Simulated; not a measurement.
# CoN6C6H3, PBE: a self-consistent calculation at fixed positions

Program: an electronic-structure code (development build), plane waves with its own PAW datasets. The cell is strained, with displaced atoms. It was generated, and needn't be a real material.

## Input

Lengths are in Å, energies in eV and positions fractional. Keys for the starting density, mixing and convergence are left out.

```yaml
crystal:
  lattice:
    - [6.46856, -0.028092, 0.053409]
    - [-3.258608, 5.59273, -0.035368]
    - [0.047635, -0.008923, 5.83263]
  atoms:
    - { symbol: Co, position: [0.002586, 0.998627, 0.988814] }
    - { symbol: "N", position: [0.356357, 0.983624, 0.327098] }
    - { symbol: "N", position: [0.999765, 0.367535, 0.324401] }
    - { symbol: "N", position: [0.62677, 0.623981, 0.325842] }
    - { symbol: "N", position: [0.996967, 0.612718, 0.670531] }
    - { symbol: "N", position: [0.645795, 0.007463, 0.696967] }
    - { symbol: "N", position: [0.395053, 0.38508, 0.678341] }
    - { symbol: C, position: [0.20556, 0.958252, 0.202454] }
    - { symbol: C, position: [0.002969, 0.253457, 0.172085] }
    - { symbol: C, position: [0.754286, 0.757336, 0.203141] }
    - { symbol: C, position: [0.002967, 0.761678, 0.784662] }
    - { symbol: C, position: [0.764067, 0.993359, 0.81756] }
    - { symbol: C, position: [0.226554, 0.232135, 0.799073] }
    - { symbol: H, position: [0.511868, 0.99708, 0.510289] }
    - { symbol: H, position: [0.006596, 0.505315, 0.484336] }
    - { symbol: H, position: [0.512579, 0.507286, 0.493813] }
kpoints:
  mp_grid: { grid: [3, 3, 3], shift: [0.5, 0.5, 0.0] }
magnetization:
  spin_polarized: false
scf:
  occupations: { method: fermi_dirac }
  lower_state_search: "off"
hamiltonian:
  pseudopotentials: { kind: paw }
  xc: pbe
basis:
  ecutwfc: 420
```

## Result

- Free energy: -8976.7430 eV per cell, -561.0464 eV per atom (its zero depends on the PAW datasets)
- Energy extrapolated to zero smearing: -8976.7430 eV per cell
- Valence electrons: 74
- k-points at the start of the run: 14
- Spin: not polarised

Electrons near each atom are the smooth valence density's integral over a sphere (radii in Å: Co 1.39, N 1.02, C 1.06, H 0.66). The spheres may overlap, only waves up to 11 Å⁻¹ are summed, and the values aren't ionic charges.

| Atom | Electrons |
|---|---|
| Co 1 | 18.17 |
| N 2 | 5.31 |
| N 3 | 5.41 |
| N 4 | 5.57 |
| N 5 | 5.42 |
| N 6 | 5.54 |
| N 7 | 5.18 |
| C 8 | 4.56 |
| C 9 | 4.59 |
| C 10 | 4.81 |
| C 11 | 4.63 |
| C 12 | 4.98 |
| C 13 | 4.33 |
| H 14 | 0.54 |
| H 15 | 0.70 |
| H 16 | 0.72 |

Long-wave Fourier components of the smooth valence density, as the integral over the cell of the density times exp(-iG·r), in electrons:

| h k l | d, Å | Re | Im |
|---|---|---|---|
| 0 0 1 | 5.832 | 8.05 | 1.49 |
| 1 -1 0 | 5.617 | 18.5 | -0.03 |
| 0 1 0 | 5.579 | 17.8 | 1.23 |
| 1 0 0 | 5.575 | 19.8 | 0.42 |
| 1 -1 1 | 4.078 | 17.6 | 2.38 |
| 1 0 1 | 4.056 | 17.2 | 0.62 |
| 0 1 -1 | 4.037 | 17.9 | -1.91 |
| 0 1 1 | 4.025 | 20.3 | 0.73 |
| 1 -1 -1 | 4.014 | 18.2 | -0.15 |
| 1 0 -1 | 4.005 | 18.9 | -0.30 |
| 1 -2 0 | 3.236 | -2.14 | -0.33 |
| 2 -1 0 | 3.234 | -3.23 | 0.23 |
| 1 1 0 | 3.212 | 0.90 | -0.69 |
| 0 0 2 | 2.916 | -8.39 | 2.04 |

This state isn't known to be the ground state. Spin polarisation was switched off, and a magnetic state may lie much lower.
